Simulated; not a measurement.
# Cd6Zr2, r2SCANh: a self-consistent calculation at fixed positions

Program: an electronic-structure code (development build), plane waves with its own PAW datasets. The cell is strained, with displaced atoms. It was generated, and needn't be a real material.

## Input

Lengths are in Å, energies in eV and positions fractional. Keys for the starting density, mixing and convergence are left out.

```yaml
crystal:
  lattice:
    - [4.484466, 0.04034, -0.100068]
    - [0.04034, 4.230894, -0.092824]
    - [-0.195236, -0.181102, 8.362493]
  atoms:
    - { symbol: Cd, position: [0.980031, 0.459813, 0.267557] }
    - { symbol: Cd, position: [0.04773, 0.484936, 0.79053] }
    - { symbol: Cd, position: [0.492498, 0.034763, 0.272214] }
    - { symbol: Cd, position: [0.475342, 0.981194, 0.746569] }
    - { symbol: Cd, position: [0.47975, 0.4681, 0.004195] }
    - { symbol: Cd, position: [0.482461, 0.48271, 0.488694] }
    - { symbol: Zr, position: [0.955076, 0.029129, 0.97566] }
    - { symbol: Zr, position: [0.008032, 0.971724, 0.485096] }
kpoints:
  mp_grid: { grid: [3, 3, 1], shift: [0, 0, 0] }
magnetization:
  spin_polarized: false
scf:
  occupations: { method: fermi_dirac }
hamiltonian:
  pseudopotentials: { kind: paw }
  xc: r2scanh
basis:
  ecutwfc: 500
```

## Result

The hybrid ran on the mesh above. Its free energy and density were then corrected to a 4×4×2 mesh, by adding the change that an r2SCAN run showed between the two meshes.

- Free energy: -57996.5152 eV per cell, -7249.5644 eV per atom (its zero depends on the PAW datasets)
- Valence electrons: 144
- k-points at the start of the run: 5
- Spin: not polarised

Electrons near each atom are the smooth valence density's integral over a sphere (radii in Å: Cd 1.40, Zr 1.40). The spheres may overlap, only waves up to 11 Å⁻¹ are summed, and the values aren't ionic charges.

| Atom | Electrons |
|---|---|
| Cd 1 | 19.02 |
| Cd 2 | 19.10 |
| Cd 3 | 19.01 |
| Cd 4 | 18.96 |
| Cd 5 | 18.98 |
| Cd 6 | 18.99 |
| Zr 7 | 10.06 |
| Zr 8 | 9.99 |

Long-wave Fourier components of the smooth valence density, as the integral over the cell of the density times exp(-iG·r), in electrons:

| h k l | d, Å | Re | Im |
|---|---|---|---|
| 0 0 1 | 8.350 | -0.40 | -1.50 |
| 1 0 0 | 4.480 | -16.8 | -8.09 |
| 0 1 0 | 4.227 | -15.8 | -12.2 |
| 0 0 2 | 4.175 | -13.7 | 20.5 |
| 1 0 -1 | 4.024 | -3.38 | 0.08 |
| 1 0 1 | 3.876 | 11.7 | 1.98 |
| 0 1 -1 | 3.839 | 2.90 | -5.95 |
| 0 1 1 | 3.708 | -11.8 | -1.24 |
| 1 0 -2 | 3.126 | -15.2 | -5.28 |
| 1 1 0 | 3.101 | -14.6 | 5.12 |
| 1 -1 0 | 3.049 | -14.6 | 3.23 |
| 0 1 -2 | 3.037 | -19.5 | 6.23 |
| 1 0 2 | 2.988 | -12.3 | 10.2 |
| 1 1 -1 | 2.969 | 1.16 | 3.28 |

This state isn't known to be the ground state.
